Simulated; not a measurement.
# Cs3Lu, revPBE: a self-consistent calculation at fixed positions

Program: an electronic-structure code (development build), plane waves with its own PAW datasets. The cell is a known structure type with other elements put in, at an estimated volume. It was generated, and needn't be a real material.

## Input

Lengths are in Å, energies in eV and positions fractional. Keys for the starting density, mixing and convergence are left out.

```yaml
crystal:
  lattice:
    - [5.187744, 0.0, 0.0]
    - [0.0, 5.187744, 0.0]
    - [0.0, 0.0, 5.187744]
  atoms:
    - { symbol: Cs, position: [0.0, 0.5, 0.5] }
    - { symbol: Cs, position: [0.5, 0.0, 0.5] }
    - { symbol: Cs, position: [0.5, 0.5, 0.0] }
    - { symbol: Lu, position: [0.0, 0.0, 0.0] }
kpoints:
  mp_grid: { grid: [4, 4, 4], shift: [0.5, 0.5, 0.5] }
magnetization:
  spin_polarized: false
scf:
  occupations: { method: fermi_dirac }
  lower_state_search: "off"
hamiltonian:
  pseudopotentials: { kind: paw }
  xc: revpbe
basis:
  ecutwfc: 420
```

## Result

- Free energy: -31768.2238 eV per cell, -7942.0560 eV per atom (its zero depends on the PAW datasets)
- Energy extrapolated to zero smearing: -31768.0889 eV per cell
- Valence electrons: 52
- k-points at the start of the run: 4
- Spin: not polarised

Electrons near each atom are the smooth valence density's integral over a sphere (radii in Å: Cs 1.40, Lu 1.40). The spheres may overlap, only waves up to 11 Å⁻¹ are summed, and the values aren't ionic charges.

| Atom | Electrons |
|---|---|
| Cs 1 | 6.77 |
| Cs 2 | 6.77 |
| Cs 3 | 6.77 |
| Lu 4 | 22.87 |

Long-wave Fourier components of the smooth valence density, as its integral over the cell times exp(-iG·r), in electrons:

| h k l | d, Å | Re | Im |
|---|---|---|---|
| 0 0 1 | 5.188 | 15.7 | 0.00 |
| 0 1 0 | 5.188 | 15.7 | 0.00 |
| 1 0 0 | 5.188 | 15.7 | 0.00 |
| 0 1 1 | 3.668 | 14.8 | 0.00 |
| 0 1 -1 | 3.668 | 14.8 | 0.00 |
| 1 0 1 | 3.668 | 14.8 | 0.00 |
| 1 0 -1 | 3.668 | 14.8 | 0.00 |
| 1 1 0 | 3.668 | 14.8 | 0.00 |
| 1 -1 0 | 3.668 | 14.8 | 0.00 |
| 1 1 1 | 2.995 | 25.8 | 0.00 |
| 1 1 -1 | 2.995 | 25.8 | 0.00 |
| 1 -1 1 | 2.995 | 25.8 | 0.00 |
| 1 -1 -1 | 2.995 | 25.8 | 0.00 |
| 0 0 2 | 2.594 | 21.8 | 0.00 |

This state isn't known to be the ground state.
